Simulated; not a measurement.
# AuLu, a composed functional: a self-consistent calculation at fixed positions

Program: an electronic-structure code (development build), plane waves with its own PAW datasets. The cell is a known structure type with other elements put in, then strained and with its atoms displaced. It was generated, and needn't be a real material.

## Input

Lengths are in Å, energies in eV and positions fractional. Keys for the starting density, mixing and convergence are left out.

```yaml
crystal:
  lattice:
    - [3.432475, -0.002775, -0.064541]
    - [-0.002775, 3.35843, 0.001676]
    - [-0.064541, 0.001676, 3.562234]
  atoms:
    - { symbol: Au, position: [0.973716, 0.974962, 0.984541] }
    - { symbol: Lu, position: [0.454516, 0.472603, 0.472677] }
kpoints:
  mp_grid: { grid: [4, 4, 3], shift: [0, 0, 0] }
magnetization:
  spin_polarized: false
scf:
  occupations: { method: fermi_dirac }
hamiltonian:
  pseudopotentials: { kind: paw }
  xc:
    exchange: pbe
    correlation: pbe
    exx: [{ coeff: 0.219, omega: 0.838 }, { coeff: 0.047 }]
basis:
  ecutwfc: 420
```

## Result

The hybrid ran on the mesh above. Its free energy and density were then corrected to a 5×5×5 mesh, by adding the change that a PBE run showed between the two meshes.

- Free energy: -27884.5010 eV per cell, -13942.2505 eV per atom (its zero depends on the PAW datasets)
- Valence electrons: 44
- k-points at the start of the run: 26
- Spin: not polarised

Electrons near each atom are the smooth valence density's integral over a sphere (radii in Å: Au 1.40, Lu 1.40). The spheres may overlap, only waves up to 11 Å⁻¹ are summed, and the values aren't ionic charges.

| Atom | Electrons |
|---|---|
| Au 1 | 18.01 |
| Lu 2 | 22.92 |

Long-wave Fourier components of the smooth valence density, as its integral over the cell times exp(-iG·r), in electrons:

| h k l | d, Å | Re | Im |
|---|---|---|---|
| 0 0 1 | 3.560 | -5.15 | -1.92 |
| 1 0 0 | 3.431 | -4.79 | -3.06 |
| 0 1 0 | 3.358 | -5.25 | -1.11 |
| 1 0 -1 | 2.517 | 24.9 | 2.40 |
| 0 1 1 | 2.444 | 23.2 | 7.41 |
| 0 1 -1 | 2.442 | 24.3 | 0.57 |
| 1 0 1 | 2.426 | 22.3 | 8.98 |
| 1 -1 0 | 2.402 | 23.9 | 1.74 |
| 1 1 0 | 2.398 | 21.9 | 9.43 |
| 1 -1 -1 | 2.016 | -5.70 | 0.11 |
| 1 1 -1 | 2.013 | -5.35 | -2.02 |
| 1 -1 1 | 1.967 | -5.20 | -2.79 |
| 1 1 1 | 1.966 | -3.87 | -4.56 |
| 0 0 2 | 1.780 | 15.9 | 4.78 |

This state isn't known to be the ground state.
